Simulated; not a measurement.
# Sn2As4Zn2, PBE: a self-consistent calculation at fixed positions

Program: an electronic-structure code (development build), plane waves with its own PAW datasets. The cell is strained, with displaced atoms. It was generated, and needn't be a real material.

## Input

Lengths are in Å, energies in eV and positions fractional. Keys for the starting density, mixing and convergence are left out.

```yaml
crystal:
  lattice:
    - [-0.033303, 6.008345, -0.012441]
    - [6.031016, -0.033303, -0.022175]
    - [3.021032, 2.999963, -6.047448]
  atoms:
    - { symbol: Sn, position: [0.53488, 0.51863, 0.980074] }
    - { symbol: Sn, position: [0.213265, 0.734057, 0.493632] }
    - { symbol: As, position: [0.393013, 0.357945, 0.750044] }
    - { symbol: As, position: [0.681007, 0.149, 0.204279] }
    - { symbol: As, position: [0.916641, 0.93277, 0.732919] }
    - { symbol: As, position: [0.135619, 0.619314, 0.250143] }
    - { symbol: Zn, position: [0.988247, 0.02118, 0.999579] }
    - { symbol: Zn, position: [0.765895, 0.259556, 0.457879] }
kpoints:
  mp_grid: { grid: [4, 4, 3], shift: [0.0, 0.5, 0.0] }
magnetization:
  spin_polarized: false
scf:
  occupations: { method: fermi_dirac }
  lower_state_search: "off"
hamiltonian:
  pseudopotentials: { kind: paw }
  xc: pbe
basis:
  ecutwfc: 420
```

## Result

- Free energy: -38111.2275 eV per cell, -4763.9034 eV per atom (its zero depends on the PAW datasets)
- Energy extrapolated to zero smearing: -38111.2238 eV per cell
- Valence electrons: 112
- k-points at the start of the run: 24
- Spin: not polarised

Electrons near each atom are the smooth valence density's integral over a sphere (radii in Å: Sn 1.40, As 1.40, Zn 1.40). The spheres may overlap, only waves up to 11 Å⁻¹ are summed, and the values aren't ionic charges.

| Atom | Electrons |
|---|---|
| Sn 1 | 12.24 |
| Sn 2 | 12.26 |
| As 3 | 13.97 |
| As 4 | 14.17 |
| As 5 | 14.04 |
| As 6 | 14.18 |
| Zn 7 | 11.40 |
| Zn 8 | 11.19 |

Long-wave Fourier components of the smooth valence density, as its integral over the cell times exp(-iG·r), in electrons:

| h k l | d, Å | Re | Im |
|---|---|---|---|
| 0 0 1 | 6.030 | 2.64 | -1.32 |
| 0 1 1 | 5.410 | 3.04 | -0.27 |
| 1 0 1 | 5.387 | -1.76 | 2.82 |
| 0 1 0 | 5.378 | -0.77 | -5.63 |
| 1 0 0 | 5.369 | 7.16 | 3.02 |
| 1 -1 0 | 4.280 | -0.27 | 2.27 |
| 1 1 1 | 4.233 | 1.78 | -4.35 |
| 1 -1 -1 | 3.494 | 26.8 | -44.7 |
| 1 -1 1 | 3.486 | 36.1 | 49.1 |
| 1 1 2 | 3.478 | 30.9 | -37.6 |
| 1 1 0 | 3.451 | 47.1 | 38.3 |
| 0 1 2 | 3.356 | -1.59 | -3.20 |
| 1 0 2 | 3.348 | 1.59 | 1.98 |
| 1 0 -1 | 3.335 | -9.12 | 8.04 |

This state isn't known to be the ground state.
